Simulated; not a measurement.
# Te8Os4, a composed functional: a self-consistent calculation at fixed positions

Program: an electronic-structure code (development build), plane waves with its own PAW datasets. The cell is disordered. It was generated, and needn't be a real material.

## Input

Lengths are in Å, energies in eV and positions fractional. Keys for the starting density, mixing and convergence are left out.

```yaml
crystal:
  lattice:
    - [6.433864, -0.817656, 0.580486]
    - [-0.801364, 6.878296, 0.795072]
    - [-0.367052, -1.267645, 5.821177]
  atoms:
    - { symbol: Te, position: [0.472283, 0.181865, 0.10416] }
    - { symbol: Te, position: [0.048687, 0.165349, 0.097134] }
    - { symbol: Te, position: [0.401365, 0.42449, 0.523926] }
    - { symbol: Te, position: [0.197032, 0.50726, 0.953123] }
    - { symbol: Te, position: [0.826825, 0.752389, 0.648619] }
    - { symbol: Te, position: [0.453007, 0.846908, 0.815625] }
    - { symbol: Te, position: [0.273882, 0.760264, 0.395396] }
    - { symbol: Te, position: [0.001656, 0.790759, 0.06826] }
    - { symbol: Os, position: [0.59731, 0.58783, 0.099383] }
    - { symbol: Os, position: [0.850314, 0.416963, 0.364432] }
    - { symbol: Os, position: [0.781811, 0.194656, 0.751837] }
    - { symbol: Os, position: [0.695872, 0.96888, 0.331776] }
kpoints:
  mp_grid: { grid: [3, 3, 3], shift: [0.0, 0.5, 0.0] }
magnetization:
  spin_polarized: false
scf:
  occupations: { method: fermi_dirac }
  lower_state_search: "off"
hamiltonian:
  pseudopotentials: { kind: paw }
  xc: { exchange: r2scan, correlation: pbe }
basis:
  ecutwfc: 500
```

## Result

- Free energy: -101518.7970 eV per cell, -8459.8997 eV per atom (its zero depends on the PAW datasets)
- Energy extrapolated to zero smearing: -101518.6295 eV per cell
- Valence electrons: 192
- k-points at the start of the run: 14
- Spin: not polarised

Electrons near each atom are the smooth valence density's integral over a sphere (radii in Å: Te 1.40, Os 1.40). The spheres may overlap, only waves up to 11 Å⁻¹ are summed, and the values aren't ionic charges.

| Atom | Electrons |
|---|---|
| Te 1 | 14.28 |
| Te 2 | 14.48 |
| Te 3 | 14.12 |
| Te 4 | 14.47 |
| Te 5 | 14.19 |
| Te 6 | 14.33 |
| Te 7 | 14.23 |
| Te 8 | 14.48 |
| Os 9 | 14.80 |
| Os 10 | 14.63 |
| Os 11 | 14.54 |
| Os 12 | 14.76 |

Long-wave Fourier components of the smooth valence density, as its integral over the cell times exp(-iG·r), in electrons:

| h k l | d, Å | Re | Im |
|---|---|---|---|
| 0 1 0 | 6.765 | -6.52 | 12.3 |
| 1 0 0 | 6.338 | -7.34 | 12.9 |
| 0 0 1 | 5.941 | 15.8 | -17.2 |
| 1 -1 0 | 5.248 | -5.89 | 14.5 |
| 0 1 -1 | 4.656 | 11.8 | -6.45 |
| 1 0 1 | 4.408 | 4.96 | -16.6 |
| 0 1 1 | 4.294 | -0.23 | -4.66 |
| 1 0 -1 | 4.264 | 9.19 | -9.89 |
| 1 1 0 | 4.182 | 7.73 | 12.5 |
| 1 -1 1 | 4.123 | -3.88 | -6.12 |
| 1 -1 -1 | 3.767 | 19.4 | 2.04 |
| 1 1 -1 | 3.466 | -0.83 | -0.22 |
| 0 2 0 | 3.383 | -17.1 | 4.00 |
| 1 1 1 | 3.374 | -8.83 | -4.63 |

This state isn't known to be the ground state.
